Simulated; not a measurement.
# HS, revPBE: a self-consistent calculation at fixed positions

Program: an electronic-structure code (development build), plane waves with its own PAW datasets. The cell is a known structure type with other elements put in, at an estimated volume. It was generated, and needn't be a real material.

## Input

Lengths are in Å, energies in eV and positions fractional. Keys for the starting density, mixing and convergence are left out.

```yaml
crystal:
  lattice:
    - [3.174805, 0.0, 0.0]
    - [0.0, 3.174805, 0.0]
    - [0.0, 0.0, 5.502996]
  atoms:
    - { symbol: H, position: [0.0, 0.0, 0.0] }
    - { symbol: S, position: [0.5, 0.5, 0.5] }
kpoints:
  mp_grid: { grid: [6, 6, 3], shift: [0.0, 0.0, 0.5] }
magnetization:
  spin_polarized: false
scf:
  occupations: { method: fermi_dirac, width: 0.0869 }
  lower_state_search: "off"
hamiltonian:
  pseudopotentials: { kind: paw }
  xc: revpbe
basis:
  ecutwfc: 420
```

## Result

- Free energy: -915.6980 eV per cell, -457.8490 eV per atom (its zero depends on the PAW datasets)
- Energy extrapolated to zero smearing: -915.6464 eV per cell
- Valence electrons: 7
- k-points at the start of the run: 20
- Spin: not polarised

Electrons near each atom are the smooth valence density's integral over a sphere (radii in Å: H 0.66, S 1.32). The spheres may overlap, only waves up to 11 Å⁻¹ are summed, and the values aren't ionic charges.

| Atom | Electrons |
|---|---|
| H 1 | 0.39 |
| S 2 | 4.68 |

Long-wave Fourier components of the smooth valence density, as its integral over the cell times exp(-iG·r), in electrons:

| h k l | d, Å | Re | Im |
|---|---|---|---|
| 0 0 1 | 5.503 | -3.74 | 0.00 |
| 0 1 0 | 3.175 | -2.19 | 0.00 |
| 1 0 0 | 3.175 | -2.19 | 0.00 |
| 0 0 2 | 2.752 | 2.42 | 0.00 |
| 0 1 1 | 2.750 | 2.53 | 0.00 |
| 0 1 -1 | 2.750 | 2.53 | 0.00 |
| 1 0 1 | 2.750 | 2.53 | 0.00 |
| 1 0 -1 | 2.750 | 2.53 | 0.00 |
| 1 1 0 | 2.245 | 1.60 | 0.00 |
| 1 -1 0 | 2.245 | 1.60 | 0.00 |
| 0 1 2 | 2.079 | -0.57 | 0.00 |
| 0 1 -2 | 2.079 | -0.57 | 0.00 |
| 1 0 2 | 2.079 | -0.57 | 0.00 |
| 1 0 -2 | 2.079 | -0.57 | 0.00 |

This state isn't known to be the ground state.
